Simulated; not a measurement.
# YbC4H12, r2SCAN: a self-consistent calculation at fixed positions

Program: an electronic-structure code (development build), plane waves with its own PAW datasets. The system is an isolated atom, molecule or cluster in a periodic box.

## Input

Lengths are in Å, energies in eV and positions fractional. Keys for the starting density, mixing and convergence are left out.

```yaml
crystal:
  lattice:
    - [16.497069, 0.0, 0.0]
    - [0.0, 16.46302, 0.0]
    - [0.0, 0.0, 15.775216]
  atoms:
    - { symbol: Yb, position: [0.480739964, 0.523070488, 0.460001966], spin: 1 }
    - { symbol: C, position: [0.624119599, 0.540986265, 0.391816517] }
    - { symbol: H, position: [0.622267714, 0.591491582, 0.346858879] }
    - { symbol: H, position: [0.668318427, 0.55587292, 0.441588954] }
    - { symbol: H, position: [0.641351669, 0.486352367, 0.358401253] }
    - { symbol: C, position: [0.489859231, 0.541683061, 0.622030552] }
    - { symbol: H, position: [0.514974218, 0.604758895, 0.637398453] }
    - { symbol: H, position: [0.430647359, 0.534654451, 0.653141121] }
    - { symbol: H, position: [0.53489945, 0.497405016, 0.649871655] }
    - { symbol: C, position: [0.429183413, 0.376013598, 0.427172257] }
    - { symbol: H, position: [0.426234625, 0.367276009, 0.359772824] }
    - { symbol: H, position: [0.470682846, 0.332367543, 0.453948172] }
    - { symbol: H, position: [0.367541297, 0.368660424, 0.456493656] }
    - { symbol: C, position: [0.382922484, 0.629476014, 0.3969986] }
    - { symbol: H, position: [0.413477048, 0.666099275, 0.352214997] }
    - { symbol: H, position: [0.331681573, 0.597942465, 0.365194582] }
    - { symbol: H, position: [0.356995186, 0.667632457, 0.448209698] }
kpoints:
  mp_grid: { grid: [1, 1, 1], shift: [0.0, 0.0, 0.0] }
magnetization:
  spin_polarized: true
scf:
  occupations: { method: fermi_dirac }
hamiltonian:
  pseudopotentials: { kind: paw }
  xc: r2scan
basis:
  ecutwfc: 500
```

## Result

- Free energy: -15002.5512 eV per cell, -882.5030 eV per atom (its zero depends on the PAW datasets)
- Energy extrapolated to zero smearing: -15002.4122 eV per cell
- Valence electrons: 52
- k-points at the start of the run: 1
- Spin: collinear
- Total spin moment of the cell: about 2.0 μB

Electrons near each atom are the smooth valence density's integral over a sphere (radii in Å: Yb 1.40, C 1.06, H 0.66). The spheres may overlap, only waves up to 11 Å⁻¹ are summed, and the values aren't ionic charges. The spin moments are the program's own, from other spheres that don't overlap.

| Atom | Electrons | Spin moment, μB |
|---|---|---|
| Yb 1 | 21.84 | 0.63 |
| C 2 | 4.31 | 0.06 |
| H 3 | 0.87 | 0.00 |
| H 4 | 0.86 | 0.00 |
| H 5 | 0.88 | 0.00 |
| C 6 | 4.22 | 0.05 |
| H 7 | 0.81 | 0.00 |
| H 8 | 0.86 | 0.00 |
| H 9 | 0.82 | 0.00 |
| C 10 | 4.31 | 0.06 |
| H 11 | 0.89 | 0.00 |
| H 12 | 0.88 | 0.00 |
| H 13 | 0.83 | 0.00 |
| C 14 | 4.32 | 0.05 |
| H 15 | 0.91 | 0.00 |
| H 16 | 0.84 | 0.00 |
| H 17 | 0.85 | 0.00 |

Long-wave Fourier components of the smooth valence density, as its integral over the cell times exp(-iG·r), in electrons:

| h k l | d, Å | Re | Im |
|---|---|---|---|
| 1 0 0 | 16.497 | -45.7 | -5.97 |
| 0 1 0 | 16.463 | -45.5 | 7.10 |
| 0 0 1 | 15.775 | -43.9 | -12.4 |
| 1 1 0 | 11.653 | 40.9 | -1.97 |
| 1 -1 0 | 11.653 | 39.9 | 8.99 |
| 1 0 1 | 11.401 | 37.5 | 14.8 |
| 1 0 -1 | 11.401 | 40.4 | -3.86 |
| 0 1 1 | 11.390 | 40.1 | 4.49 |
| 0 1 -1 | 11.390 | 37.1 | -15.1 |
| 1 1 1 | 9.373 | -35.3 | -6.99 |
| 1 1 -1 | 9.373 | -34.6 | 8.37 |
| 1 -1 1 | 9.373 | -33.6 | -14.6 |
| 1 -1 -1 | 9.373 | -35.2 | -0.57 |
| 2 0 0 | 8.248 | 31.1 | 10.9 |

This state isn't known to be the ground state.
